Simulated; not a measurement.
# Na7Cl8, r2SCAN: a self-consistent calculation at fixed positions

Program: an electronic-structure code (development build), plane waves with its own PAW datasets. The cell is a crystal's, with a point defect. It was generated, and needn't be a real material.

## Input

Lengths are in Å, energies in eV and positions fractional. Keys for the starting density, mixing and convergence are left out.

```yaml
crystal:
  lattice:
    - [0.0, 5.61988627, 5.61988627]
    - [5.61988627, 0.0, 5.61988627]
    - [5.61988627, 5.61988627, 0.0]
  atoms:
    - { symbol: Na, position: [0.0, 0.0, 0.5] }
    - { symbol: Na, position: [0.0, 0.5, 0.0] }
    - { symbol: Na, position: [0.0, 0.5, 0.5] }
    - { symbol: Na, position: [0.5, 0.0, 0.0] }
    - { symbol: Na, position: [0.5, 0.0, 0.5] }
    - { symbol: Na, position: [0.5, 0.5, 0.0] }
    - { symbol: Na, position: [0.5, 0.5, 0.5] }
    - { symbol: Cl, position: [0.25, 0.25, 0.25] }
    - { symbol: Cl, position: [0.25, 0.25, 0.75], spin: 0.1667 }
    - { symbol: Cl, position: [0.25, 0.75, 0.25], spin: 0.1667 }
    - { symbol: Cl, position: [0.25, 0.75, 0.75], spin: 0.1667 }
    - { symbol: Cl, position: [0.75, 0.25, 0.25], spin: 0.1667 }
    - { symbol: Cl, position: [0.75, 0.25, 0.75], spin: 0.1667 }
    - { symbol: Cl, position: [0.75, 0.75, 0.25], spin: 0.1667 }
    - { symbol: Cl, position: [0.75, 0.75, 0.75] }
kpoints:
  mp_grid: { grid: [3, 3, 3], shift: [0.0, 0.0, 0.0] }
magnetization:
  spin_polarized: true
scf:
  occupations: { method: fermi_dirac, width: 0.0561 }
hamiltonian:
  pseudopotentials: { kind: paw }
  xc: r2scan
basis:
  ecutwfc: 500
```

## Result

- Free energy: -19116.5145 eV per cell, -1274.4343 eV per atom (its zero depends on the PAW datasets)
- Energy extrapolated to zero smearing: -19116.4593 eV per cell
- Valence electrons: 119
- k-points at the start of the run: 4
- Spin: collinear
- Total spin moment of the cell: about 0.9 μB

Electrons near each atom are the smooth valence density's integral over a sphere (radii in Å: Na 1.40, Cl 1.28). The spheres may overlap, only waves up to 11 Å⁻¹ are summed, and the values aren't ionic charges. The spin moments are the program's own, from other spheres that don't overlap.

| Atom | Electrons | Spin moment, μB |
|---|---|---|
| Na 1 | 8.25 | 0.00 |
| Na 2 | 8.25 | 0.00 |
| Na 3 | 8.25 | 0.00 |
| Na 4 | 8.25 | 0.00 |
| Na 5 | 8.25 | 0.00 |
| Na 6 | 8.25 | 0.00 |
| Na 7 | 8.26 | 0.00 |
| Cl 8 | 6.25 | 0.02 |
| Cl 9 | 6.19 | 0.13 |
| Cl 10 | 6.19 | 0.13 |
| Cl 11 | 6.19 | 0.13 |
| Cl 12 | 6.19 | 0.13 |
| Cl 13 | 6.19 | 0.13 |
| Cl 14 | 6.19 | 0.13 |
| Cl 15 | 6.25 | 0.02 |

Long-wave Fourier components of the smooth valence density, as its integral over the cell times exp(-iG·r), in electrons:

| h k l | d, Å | Re | Im |
|---|---|---|---|
| 0 0 1 | 6.489 | -8.11 | 0.00 |
| 0 1 0 | 6.489 | -8.11 | 0.00 |
| 1 0 0 | 6.489 | -8.11 | 0.00 |
| 1 1 1 | 6.489 | -8.11 | 0.00 |
| 0 1 1 | 5.620 | -7.91 | 0.00 |
| 1 0 1 | 5.620 | -7.91 | 0.00 |
| 1 1 0 | 5.620 | -7.91 | 0.00 |
| 0 1 -1 | 3.974 | -7.23 | 0.00 |
| 1 0 -1 | 3.974 | -7.23 | 0.00 |
| 1 1 2 | 3.974 | -7.23 | 0.00 |
| 1 2 1 | 3.974 | -7.23 | 0.00 |
| 1 -1 0 | 3.974 | -7.23 | 0.00 |
| 2 1 1 | 3.974 | -7.23 | 0.00 |
| 0 1 2 | 3.389 | -6.92 | 0.00 |

This state isn't known to be the ground state.
